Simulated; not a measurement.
# Y2Nb2O8, r2SCAN: a self-consistent calculation at fixed positions

Program: an electronic-structure code (development build), plane waves with its own PAW datasets. The cell matches entry 9011435 of the Crystallography Open Database, at 1.009 times its volume per atom.

## Input

Lengths are in Å, energies in eV and positions fractional. Keys for the starting density, mixing and convergence are left out.

```yaml
crystal:
  lattice:
    - [3.83382825, 5.51571016, 0.0]
    - [3.83382825, -5.51571016, 0.0]
    - [3.98899865, 0.0, -3.53911279]
  atoms:
    - { symbol: "Y", position: [0.3763, 0.6237, 0.75] }
    - { symbol: "Y", position: [0.6237, 0.3763, 0.25] }
    - { symbol: Nb, position: [0.8578, 0.1422, 0.75] }
    - { symbol: Nb, position: [0.1422, 0.8578, 0.25] }
    - { symbol: O, position: [0.9935, 0.4299, 0.7855] }
    - { symbol: O, position: [0.5701, 0.0065, 0.7145] }
    - { symbol: O, position: [0.0065, 0.5701, 0.2145] }
    - { symbol: O, position: [0.4299, 0.9935, 0.2855] }
    - { symbol: O, position: [0.2076, 0.2878, 0.3467] }
    - { symbol: O, position: [0.7122, 0.7924, 0.1533] }
    - { symbol: O, position: [0.7924, 0.7122, 0.6533] }
    - { symbol: O, position: [0.2878, 0.2076, 0.8467] }
kpoints:
  mp_grid: { grid: [4, 4, 5], shift: [0.5, 0.5, 0.5] }
magnetization:
  spin_polarized: false
scf:
  occupations: { method: fermi_dirac }
  lower_state_search: "off"
hamiltonian:
  pseudopotentials: { kind: paw }
  xc: r2scan
basis:
  ecutwfc: 500
```

## Result

- Free energy: -21416.1093 eV per cell, -1784.6758 eV per atom (its zero depends on the PAW datasets)
- Energy extrapolated to zero smearing: -21416.1093 eV per cell
- Valence electrons: 96
- k-points at the start of the run: 26
- Spin: not polarised

Electrons near each atom are the smooth valence density's integral over a sphere (radii in Å: Y 1.40, Nb 1.40, O 0.95). The spheres may overlap, only waves up to 11 Å⁻¹ are summed, and the values aren't ionic charges.

| Atom | Electrons |
|---|---|
| Y 1 | 8.85 |
| Y 2 | 8.85 |
| Nb 3 | 12.14 |
| Nb 4 | 12.14 |
| O 5 | 5.79 |
| O 6 | 5.79 |
| O 7 | 5.79 |
| O 8 | 5.79 |
| O 9 | 5.81 |
| O 10 | 5.81 |
| O 11 | 5.81 |
| O 12 | 5.81 |

Long-wave Fourier components of the smooth valence density, as its integral over the cell times exp(-iG·r), in electrons:

| h k l | d, Å | Re | Im |
|---|---|---|---|
| 1 -1 0 | 5.516 | -5.10 | 0.00 |
| 0 1 1 | 4.789 | 7.38 | 0.00 |
| 1 0 1 | 4.789 | -7.38 | 0.00 |
| 0 1 0 | 4.621 | 2.20 | 0.00 |
| 1 0 0 | 4.621 | 2.20 | 0.00 |
| 0 2 1 | 3.146 | 25.1 | 0.00 |
| 2 0 1 | 3.146 | -25.1 | 0.00 |
| 1 -2 -1 | 3.024 | 5.12 | 0.00 |
| 2 -1 1 | 3.024 | -5.12 | 0.00 |
| 1 -2 0 | 2.980 | -6.75 | 0.00 |
| 2 -1 0 | 2.980 | -6.75 | 0.00 |
| 1 -1 1 | 2.979 | -22.9 | 0.00 |
| 1 -1 -1 | 2.979 | 22.9 | 0.00 |
| 2 -2 0 | 2.758 | 0.63 | 0.00 |

This state isn't known to be the ground state.
